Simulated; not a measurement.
# Mn2Si2Np, PBE: a self-consistent calculation at fixed positions

Program: an electronic-structure code (development build), plane waves with its own PAW datasets. The cell is a known structure type with other elements put in, at an estimated volume. It was generated, and needn't be a real material.

## Input

Lengths are in Å, energies in eV and positions fractional. Keys for the starting density, mixing and convergence are left out.

```yaml
crystal:
  lattice:
    - [0.0, 4.03459621, 0.0]
    - [4.03459621, 0.0, 0.0]
    - [2.0172981, 2.0172981, -4.85279287]
  atoms:
    - { symbol: Mn, position: [0.75, 0.25, 0.5] }
    - { symbol: Mn, position: [0.25, 0.75, 0.5] }
    - { symbol: Si, position: [0.375, 0.375, 0.25] }
    - { symbol: Si, position: [0.625, 0.625, 0.75] }
    - { symbol: Np, position: [0.0, 0.0, 0.0] }
kpoints:
  mp_grid: { grid: [5, 5, 4], shift: [0.5, 0.5, 0.5] }
magnetization:
  spin_polarized: true
scf:
  occupations: { method: fermi_dirac, width: 0.0434 }
hamiltonian:
  pseudopotentials: { kind: paw }
  xc: pbe
basis:
  ecutwfc: 420
```

## Result

- Free energy: -23635.8751 eV per cell, -4727.1750 eV per atom (its zero depends on the PAW datasets)
- Energy extrapolated to zero smearing: -23635.8554 eV per cell
- Valence electrons: 53
- k-points at the start of the run: 30
- Spin: collinear
- Total spin moment of the cell: about 0.3 μB

Electrons near each atom are the smooth valence density's integral over a sphere (radii in Å: Mn 1.40, Si 1.40, Np 1.40). The spheres may overlap, only waves up to 11 Å⁻¹ are summed, and the values aren't ionic charges. The spin moments are the program's own, from other spheres that don't overlap.

| Atom | Electrons | Spin moment, μB |
|---|---|---|
| Mn 1 | 14.87 | -1.70 |
| Mn 2 | 14.87 | -1.70 |
| Si 3 | 3.87 | 0.04 |
| Si 4 | 3.87 | 0.04 |
| Np 5 | 12.05 | 3.40 |

Long-wave Fourier components of the smooth valence density, as the integral over the cell of the density times exp(-iG·r), in electrons:

| h k l | d, Å | Re | Im |
|---|---|---|---|
| 0 0 1 | 4.853 | -15.2 | 0.00 |
| 0 1 1 | 3.725 | 5.97 | 0.00 |
| 1 0 1 | 3.725 | 5.97 | 0.00 |
| 0 1 0 | 3.725 | 5.97 | 0.00 |
| 1 0 0 | 3.725 | 5.97 | 0.00 |
| 1 1 1 | 2.853 | -12.3 | 0.00 |
| 1 -1 0 | 2.853 | -12.3 | 0.00 |
| 0 1 2 | 2.524 | 5.70 | 0.00 |
| 0 1 -1 | 2.524 | 5.70 | 0.00 |
| 1 0 2 | 2.524 | 5.70 | 0.00 |
| 1 0 -1 | 2.524 | 5.70 | 0.00 |
| 1 1 0 | 2.459 | 22.6 | 0.00 |
| 1 1 2 | 2.459 | 22.6 | 0.00 |
| 1 -1 1 | 2.459 | 22.6 | 0.00 |

This state isn't known to be the ground state. An open f shell has many self-consistent states, and a run often ends in a higher one.
